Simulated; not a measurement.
# B5Si, r2SCAN: a self-consistent calculation at fixed positions

Program: an electronic-structure code (development build), plane waves with its own PAW datasets. The cell is a crystal's, with a point defect. It was generated, and needn't be a real material.

## Input

Lengths are in Å, energies in eV and positions fractional. Keys for the starting density, mixing and convergence are left out.

```yaml
crystal:
  lattice:
    - [4.228818, 0.0585, 0.048051]
    - [0.0585, 4.061229, 0.000526]
    - [0.048051, 0.000526, 4.278485]
  atoms:
    - { symbol: B, position: [0.205355, 0.497539, 0.500422] }
    - { symbol: B, position: [0.792928, 0.501881, 0.497174] }
    - { symbol: B, position: [0.506993, 0.787425, 0.508923] }
    - { symbol: B, position: [0.499432, 0.503227, 0.210467] }
    - { symbol: B, position: [0.503688, 0.49532, 0.790167] }
    - { symbol: Si, position: [0.008282, 0.003725, 0.990652] }
kpoints:
  mp_grid: { grid: [4, 5, 4], shift: [0.0, 0.0, 0.5] }
magnetization:
  spin_polarized: false
scf:
  occupations: { method: cold, width: 0.0131 }
  lower_state_search: "off"
hamiltonian:
  pseudopotentials: { kind: paw }
  xc: r2scan
basis:
  ecutwfc: 500
```

## Result

- Free energy: -1414.8158 eV per cell, -235.8026 eV per atom (its zero depends on the PAW datasets)
- Energy extrapolated to zero smearing: -1414.8158 eV per cell
- Valence electrons: 19
- k-points at the start of the run: 40
- Spin: not polarised

Electrons near each atom are the smooth valence density's integral over a sphere (radii in Å: B 1.15, Si 1.40). The spheres may overlap, only waves up to 11 Å⁻¹ are summed, and the values aren't ionic charges.

| Atom | Electrons |
|---|---|
| B 1 | 3.16 |
| B 2 | 3.29 |
| B 3 | 3.19 |
| B 4 | 3.17 |
| B 5 | 3.18 |
| Si 6 | 2.49 |

Long-wave Fourier components of the smooth valence density, as its integral over the cell times exp(-iG·r), in electrons:

| h k l | d, Å | Re | Im |
|---|---|---|---|
| 0 0 1 | 4.278 | -3.11 | 0.18 |
| 1 0 0 | 4.227 | -2.99 | 0.04 |
| 0 1 0 | 4.060 | -5.70 | 1.85 |
| 1 0 1 | 3.041 | 0.72 | -0.15 |
| 1 0 -1 | 2.973 | 0.69 | -0.09 |
| 1 1 0 | 2.970 | 2.49 | -1.42 |
| 0 1 -1 | 2.945 | 2.65 | -1.43 |
| 0 1 1 | 2.945 | 2.63 | -1.25 |
| 1 -1 0 | 2.888 | 2.55 | 1.22 |
| 1 1 1 | 2.458 | 1.64 | 0.90 |
| 1 1 -1 | 2.422 | 1.48 | 0.83 |
| 1 -1 1 | 2.411 | 1.34 | -0.85 |
| 1 -1 -1 | 2.376 | 1.25 | -0.83 |
| 0 0 2 | 2.139 | 0.86 | -0.03 |

This state isn't known to be the ground state.
